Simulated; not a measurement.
# B8Re2Bi2, r2SCAN: a self-consistent calculation at fixed positions

Program: an electronic-structure code (development build), plane waves with its own PAW datasets. The cell is a known structure type with other elements put in, at an estimated volume. It was generated, and needn't be a real material.

## Input

Lengths are in Å, energies in eV and positions fractional. Keys for the starting density, mixing and convergence are left out.

```yaml
crystal:
  lattice:
    - [3.7967975, 0.0, 0.0]
    - [1.89839925, -7.37502433, 0.0]
    - [0.0, 0.0, -5.47316458]
  atoms:
    - { symbol: B, position: [0.188, 0.624, 0.515] }
    - { symbol: B, position: [0.812, 0.376, 0.015] }
    - { symbol: B, position: [0.812, 0.376, 0.485] }
    - { symbol: B, position: [0.188, 0.624, 0.985] }
    - { symbol: Re, position: [0.0839, 0.8322, 0.75] }
    - { symbol: Re, position: [0.9161, 0.1678, 0.25] }
    - { symbol: Bi, position: [0.312, 0.376, 0.75] }
    - { symbol: Bi, position: [0.688, 0.624, 0.25] }
    - { symbol: B, position: [0.591, 0.818, 0.75] }
    - { symbol: B, position: [0.409, 0.182, 0.25] }
    - { symbol: B, position: [0.0, 0.0, 0.0] }
    - { symbol: B, position: [0.0, 0.0, 0.5] }
kpoints:
  mp_grid: { grid: [5, 3, 4], shift: [0.5, 0.0, 0.5] }
magnetization:
  spin_polarized: false
scf:
  occupations: { method: fermi_dirac }
  lower_state_search: "off"
hamiltonian:
  pseudopotentials: { kind: paw }
  xc: r2scan
basis:
  ecutwfc: 500
```

## Result

- Free energy: -47812.8004 eV per cell, -3984.4000 eV per atom (its zero depends on the PAW datasets)
- Energy extrapolated to zero smearing: -47812.7268 eV per cell
- Valence electrons: 84
- k-points at the start of the run: 16
- Spin: not polarised

Electrons near each atom are the smooth valence density's integral over a sphere (radii in Å: B 1.15, Re 1.40, Bi 1.40). The spheres may overlap, only waves up to 11 Å⁻¹ are summed, and the values aren't ionic charges.

| Atom | Electrons |
|---|---|
| B 1 | 2.96 |
| B 2 | 2.96 |
| B 3 | 2.96 |
| B 4 | 2.96 |
| Re 5 | 15.39 |
| Re 6 | 15.39 |
| Bi 7 | 13.22 |
| Bi 8 | 13.22 |
| B 9 | 3.20 |
| B 10 | 3.20 |
| B 11 | 3.42 |
| B 12 | 3.42 |

Long-wave Fourier components of the smooth valence density, as its integral over the cell times exp(-iG·r), in electrons:

| h k l | d, Å | Re | Im |
|---|---|---|---|
| 0 1 0 | 7.375 | -5.39 | 0.00 |
| 0 1 1 | 4.395 | -8.78 | 0.00 |
| 0 1 -1 | 4.395 | 8.78 | 0.00 |
| 0 2 0 | 3.688 | -8.66 | 0.00 |
| 1 0 0 | 3.677 | 13.4 | 0.00 |
| 1 1 0 | 3.677 | 13.4 | 0.00 |
| 0 2 1 | 3.058 | -32.3 | 0.00 |
| 0 2 -1 | 3.058 | 32.3 | 0.00 |
| 1 0 1 | 3.052 | 22.4 | 0.00 |
| 1 0 -1 | 3.052 | -22.4 | 0.00 |
| 1 1 1 | 3.052 | -22.4 | 0.00 |
| 1 1 -1 | 3.052 | 22.4 | 0.00 |
| 1 2 0 | 3.005 | 12.4 | 0.00 |
| 1 -1 0 | 3.005 | 12.4 | 0.00 |

This state isn't known to be the ground state.
